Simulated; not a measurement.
# Tb2Bi4Cl2O8, r2SCAN: a self-consistent calculation at fixed positions

Program: an electronic-structure code (development build), plane waves with its own PAW datasets. The cell is a slab in vacuum. It was generated, and needn't be a real material.

## Input

Lengths are in Å, energies in eV and positions fractional. Keys for the starting density, mixing and convergence are left out.

```yaml
crystal:
  lattice:
    - [3.927306, 0.0, 0.0]
    - [0.035179, -8.84792, 0.0]
    - [0.0, 0.0, 22.88012275]
  atoms:
    - { symbol: Tb, position: [0.960708, 0.998658, 0.45699154] }
    - { symbol: Tb, position: [0.954289, 0.004989, 0.61917184] }
    - { symbol: Bi, position: [0.483664, 0.722643, 0.37534522] }
    - { symbol: Bi, position: [0.477054, 0.724524, 0.54436863] }
    - { symbol: Bi, position: [0.493948, 0.277808, 0.3733027] }
    - { symbol: Bi, position: [0.465394, 0.283675, 0.54199631] }
    - { symbol: Cl, position: [0.979789, 0.509096, 0.45821835] }
    - { symbol: Cl, position: [0.943417, 0.508693, 0.62670056] }
    - { symbol: O, position: [0.502555, 0.852275, 0.46063491] }
    - { symbol: O, position: [0.465873, 0.853289, 0.6284985] }
    - { symbol: O, position: [0.009809, 0.84179, 0.3715015] }
    - { symbol: O, position: [0.947618, 0.85262, 0.54511018] }
    - { symbol: O, position: [0.481469, 0.166007, 0.46179862] }
    - { symbol: O, position: [0.415384, 0.164013, 0.62787663] }
    - { symbol: O, position: [0.97267, 0.160551, 0.37517675] }
    - { symbol: O, position: [0.965041, 0.165763, 0.54007803] }
kpoints:
  mp_grid: { grid: [5, 2, 1], shift: [0.5, 0.0, 0.0] }
magnetization:
  spin_polarized: false
scf:
  occupations: { method: fermi_dirac }
hamiltonian:
  pseudopotentials: { kind: paw }
  xc: r2scan
efield:
  axis: 3
  dipole_correction: true
basis:
  ecutwfc: 500
```

## Result

- Free energy: -76269.7772 eV per cell, -4766.8611 eV per atom (its zero depends on the PAW datasets)
- Energy extrapolated to zero smearing: -76269.6781 eV per cell
- Valence electrons: 160
- k-points at the start of the run: 6
- Spin: not polarised

Electrons near each atom are the smooth valence density's integral over a sphere (radii in Å: Tb 1.40, Bi 1.40, Cl 1.28, O 0.95). The spheres may overlap, only waves up to 11 Å⁻¹ are summed, and the values aren't ionic charges.

| Atom | Electrons |
|---|---|
| Tb 1 | 16.80 |
| Tb 2 | 16.80 |
| Bi 3 | 12.66 |
| Bi 4 | 12.69 |
| Bi 5 | 12.67 |
| Bi 6 | 12.77 |
| Cl 7 | 6.18 |
| Cl 8 | 6.11 |
| O 9 | 5.72 |
| O 10 | 5.59 |
| O 11 | 5.64 |
| O 12 | 5.76 |
| O 13 | 5.72 |
| O 14 | 5.58 |
| O 15 | 5.65 |
| O 16 | 5.74 |

Long-wave Fourier components of the smooth valence density, as its integral over the cell times exp(-iG·r), in electrons:

| h k l | d, Å | Re | Im |
|---|---|---|---|
| 0 0 1 | 22.880 | -132 | -1.63 |
| 0 0 2 | 11.440 | 66.4 | 0.99 |
| 0 1 0 | 8.848 | 38.1 | -0.70 |
| 0 1 1 | 8.252 | -32.0 | 6.90 |
| 0 1 -1 | 8.252 | -32.2 | -5.65 |
| 0 0 3 | 7.627 | 0.47 | 1.88 |
| 0 1 2 | 6.999 | 16.9 | -7.81 |
| 0 1 -2 | 6.999 | 17.3 | 6.84 |
| 0 1 3 | 5.777 | -0.72 | 1.69 |
| 0 1 -3 | 5.777 | -1.09 | -0.72 |
| 0 0 4 | 5.720 | -35.1 | -4.71 |
| 0 1 4 | 4.804 | -8.98 | 8.84 |
| 0 1 -4 | 4.804 | -8.82 | -10.3 |
| 0 0 5 | 4.576 | 29.5 | 5.08 |

This state isn't known to be the ground state.
